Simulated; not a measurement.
# Bi4S3, a composed functional: a self-consistent calculation at fixed positions

Program: an electronic-structure code (development build), plane waves with its own PAW datasets. The cell is strained, with displaced atoms. It was generated, and needn't be a real material.

## Input

Lengths are in Å, energies in eV and positions fractional. Keys for the starting density, mixing and convergence are left out.

```yaml
crystal:
  lattice:
    - [2.021419, 3.532445, 0.004884]
    - [-2.032224, 3.538683, -0.049745]
    - [0.175563, -2.438571, 12.80477]
  atoms:
    - { symbol: Bi, position: [0.198724, 0.150493, 0.432288] }
    - { symbol: Bi, position: [0.852693, 0.861973, 0.591479] }
    - { symbol: Bi, position: [0.240453, 0.372127, 0.864343] }
    - { symbol: Bi, position: [0.735727, 0.695584, 0.139124] }
    - { symbol: S, position: [0.023827, 0.940748, 0.019733] }
    - { symbol: S, position: [0.430422, 0.395781, 0.275869] }
    - { symbol: S, position: [0.554859, 0.570043, 0.718384] }
kpoints:
  mp_grid: { grid: [5, 5, 2], shift: [0.0, 0.5, 0.0] }
magnetization:
  spin_polarized: false
scf:
  occupations: { method: fermi_dirac, width: 0.0149 }
  lower_state_search: "off"
hamiltonian:
  pseudopotentials: { kind: paw }
  xc: { exchange: { slater: 0.29, pbe: 0.71 }, correlation: lyp }
basis:
  ecutwfc: 420
```

## Result

- Free energy: -51715.0620 eV per cell, -7387.8660 eV per atom (its zero depends on the PAW datasets)
- Energy extrapolated to zero smearing: -51715.0606 eV per cell
- Valence electrons: 78
- k-points at the start of the run: 26
- Spin: not polarised

Electrons near each atom are the smooth valence density's integral over a sphere (radii in Å: Bi 1.40, S 1.32). The spheres may overlap, only waves up to 11 Å⁻¹ are summed, and the values aren't ionic charges.

| Atom | Electrons |
|---|---|
| Bi 1 | 12.82 |
| Bi 2 | 12.87 |
| Bi 3 | 12.69 |
| Bi 4 | 12.70 |
| S 5 | 5.32 |
| S 6 | 5.18 |
| S 7 | 5.21 |

Long-wave Fourier components of the smooth valence density, as its integral over the cell times exp(-iG·r), in electrons:

| h k l | d, Å | Re | Im |
|---|---|---|---|
| 0 0 1 | 12.786 | -2.91 | 0.92 |
| 0 0 2 | 6.393 | 5.14 | -3.49 |
| 0 0 3 | 4.262 | -11.5 | -0.27 |
| 1 1 -1 | 3.525 | 9.28 | -1.18 |
| 1 0 0 | 3.502 | 5.32 | -2.17 |
| 0 1 0 | 3.496 | -0.56 | 2.15 |
| 0 1 -1 | 3.481 | -13.3 | 5.35 |
| 1 1 0 | 3.469 | -15.4 | 4.85 |
| 1 0 -1 | 3.444 | -6.78 | -1.22 |
| 1 1 -2 | 3.331 | -4.76 | 0.77 |
| 1 0 1 | 3.316 | 0.52 | 3.29 |
| 0 1 1 | 3.273 | -9.85 | 1.12 |
| 0 1 -2 | 3.236 | -12.1 | 3.80 |
| 0 0 4 | 3.196 | -15.5 | 1.62 |

This state isn't known to be the ground state.
